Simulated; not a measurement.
# GeBaC2O8, PBE with spin-orbit coupling: a self-consistent calculation at fixed positions

Program: an electronic-structure code (development build), plane waves with its own PAW datasets. The cell is a known structure type with other elements put in, then strained and with its atoms displaced. It was generated, and needn't be a real material.

## Input

Lengths are in Å, energies in eV and positions fractional. Keys for the starting density, mixing and convergence are left out.

```yaml
crystal:
  lattice:
    - [3.845997, 2.490174, 0.096588]
    - [3.784465, -2.393591, 0.165263]
    - [0.385446, 0.112066, -7.207767]
  atoms:
    - { symbol: Ge, position: [0.020753, 0.969619, 0.976407] }
    - { symbol: Ba, position: [0.992689, 0.994232, 0.507457] }
    - { symbol: C, position: [0.373176, 0.338635, 0.776811] }
    - { symbol: C, position: [0.684417, 0.571814, 0.197405] }
    - { symbol: O, position: [0.253149, 0.246638, 0.937007] }
    - { symbol: O, position: [0.793925, 0.737861, 0.048977] }
    - { symbol: O, position: [0.263387, 0.290426, 0.628468] }
    - { symbol: O, position: [0.642989, 0.672008, 0.383409] }
    - { symbol: O, position: [0.683531, 0.231441, 0.838605] }
    - { symbol: O, position: [0.748849, 0.255141, 0.150063] }
    - { symbol: O, position: [0.262579, 0.790601, 0.159151] }
    - { symbol: O, position: [0.262197, 0.721212, 0.829059] }
kpoints:
  mp_grid: { grid: [4, 5, 3], shift: [0.5, 0.0, 0.0] }
magnetization:
  noncollinear: true
  spin_orbit: true
scf:
  occupations: { method: gaussian, width: 0.1731 }
hamiltonian:
  pseudopotentials: { kind: paw_fr }
  xc: pbe
basis:
  ecutwfc: 420
```

## Result

- Free energy: -15281.9090 eV per cell, -1273.4924 eV per atom (its zero depends on the PAW datasets)
- Energy extrapolated to zero smearing: -15281.8572 eV per cell
- Valence electrons: 80
- k-points at the start of the run: 30
- Spin: spinor wavefunctions, with every site's spin moment under 0.01 μB

Electrons near each atom are the smooth valence density's integral over a sphere (radii in Å: Ge 1.40, Ba 1.40, C 1.06, O 0.95). The spheres may overlap, only waves up to 11 Å⁻¹ are summed, and the values aren't ionic charges.

| Atom | Electrons |
|---|---|
| Ge 1 | 16.16 |
| Ba 2 | 7.43 |
| C 3 | 5.58 |
| C 4 | 4.75 |
| O 5 | 5.78 |
| O 6 | 5.74 |
| O 7 | 6.04 |
| O 8 | 5.77 |
| O 9 | 5.93 |
| O 10 | 5.91 |
| O 11 | 5.68 |
| O 12 | 5.97 |

Long-wave Fourier components of the smooth valence density, as its integral over the cell times exp(-iG·r), in electrons:

| h k l | d, Å | Re | Im |
|---|---|---|---|
| 0 0 1 | 7.214 | 21.0 | 3.60 |
| 1 0 0 | 4.158 | 8.11 | -2.45 |
| 0 1 0 | 4.067 | 9.14 | 0.57 |
| 1 1 0 | 3.816 | 17.3 | 0.32 |
| 1 0 1 | 3.659 | 21.0 | 0.31 |
| 0 0 2 | 3.607 | 9.70 | 1.99 |
| 0 1 -1 | 3.566 | -4.84 | -0.63 |
| 1 0 -1 | 3.548 | -6.30 | -1.06 |
| 0 1 1 | 3.521 | 19.4 | 3.47 |
| 1 1 1 | 3.399 | -0.93 | 2.39 |
| 1 1 -1 | 3.348 | 22.8 | 4.63 |
| 1 0 2 | 2.774 | 14.6 | -1.26 |
| 0 1 -2 | 2.719 | 14.9 | 1.50 |
| 0 1 2 | 2.679 | 10.3 | 3.98 |

A later search on this cell and these settings reached a state 11 meV per atom lower, so the state above isn't the ground state.
